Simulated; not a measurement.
# K2Pt2, a composed functional: a self-consistent calculation at fixed positions

Program: an electronic-structure code (development build), plane waves with its own PAW datasets. The cell is a known structure type with other elements put in, at an estimated volume. It was generated, and needn't be a real material.

## Input

Lengths are in Å, energies in eV and positions fractional. Keys for the starting density, mixing and convergence are left out.

```yaml
crystal:
  lattice:
    - [4.796475, 0.0, 0.0]
    - [0.0, 4.796475, 0.0]
    - [0.0, 0.0, 4.5327]
  atoms:
    - { symbol: K, position: [0.0, 0.5, 0.5] }
    - { symbol: K, position: [0.5, 0.0, 0.5] }
    - { symbol: Pt, position: [0.0, 0.0, 0.0] }
    - { symbol: Pt, position: [0.5, 0.5, 0.0] }
kpoints:
  mp_grid: { grid: [2, 2, 2], shift: [0, 0, 0] }
magnetization:
  spin_polarized: false
scf:
  occupations: { method: cold, width: 0.049 }
hamiltonian:
  pseudopotentials: { kind: paw }
  xc:
    exchange: pbe
    correlation: pbe
    exx: { coeff: 0.114, omega: 0.219 }
basis:
  ecutwfc: 420
```

## Result

The hybrid ran on the mesh above. Its free energy and density were then corrected to a 4×4×4 mesh, by adding the change that a PBE run showed between the two meshes.

- Free energy: -28122.6110 eV per cell, -7030.6528 eV per atom (its zero depends on the PAW datasets)
- Valence electrons: 54
- k-points at the start of the run: 6
- Spin: not polarised

Electrons near each atom are the smooth valence density's integral over a sphere (radii in Å: K 1.40, Pt 1.40). The spheres may overlap, only waves up to 11 Å⁻¹ are summed, and the values aren't ionic charges.

| Atom | Electrons |
|---|---|
| K 1 | 7.90 |
| K 2 | 7.90 |
| Pt 3 | 16.71 |
| Pt 4 | 16.71 |

Long-wave Fourier components of the smooth valence density, as its integral over the cell times exp(-iG·r), in electrons:

| h k l | d, Å | Re | Im |
|---|---|---|---|
| 0 0 1 | 4.533 | 15.4 | 0.00 |
| 1 1 0 | 3.392 | 13.0 | 0.00 |
| 1 -1 0 | 3.392 | 13.0 | 0.00 |
| 1 1 1 | 2.716 | 28.8 | 0.00 |
| 1 1 -1 | 2.716 | 28.8 | 0.00 |
| 1 -1 1 | 2.716 | 28.8 | 0.00 |
| 1 -1 -1 | 2.716 | 28.8 | 0.00 |
| 0 2 0 | 2.398 | 25.0 | 0.00 |
| 2 0 0 | 2.398 | 25.0 | 0.00 |
| 0 0 2 | 2.266 | 22.6 | 0.00 |
| 0 2 1 | 2.120 | 7.65 | 0.00 |
| 0 2 -1 | 2.120 | 7.65 | 0.00 |
| 2 0 1 | 2.120 | 7.65 | 0.00 |
| 2 0 -1 | 2.120 | 7.65 | 0.00 |

This state isn't known to be the ground state.
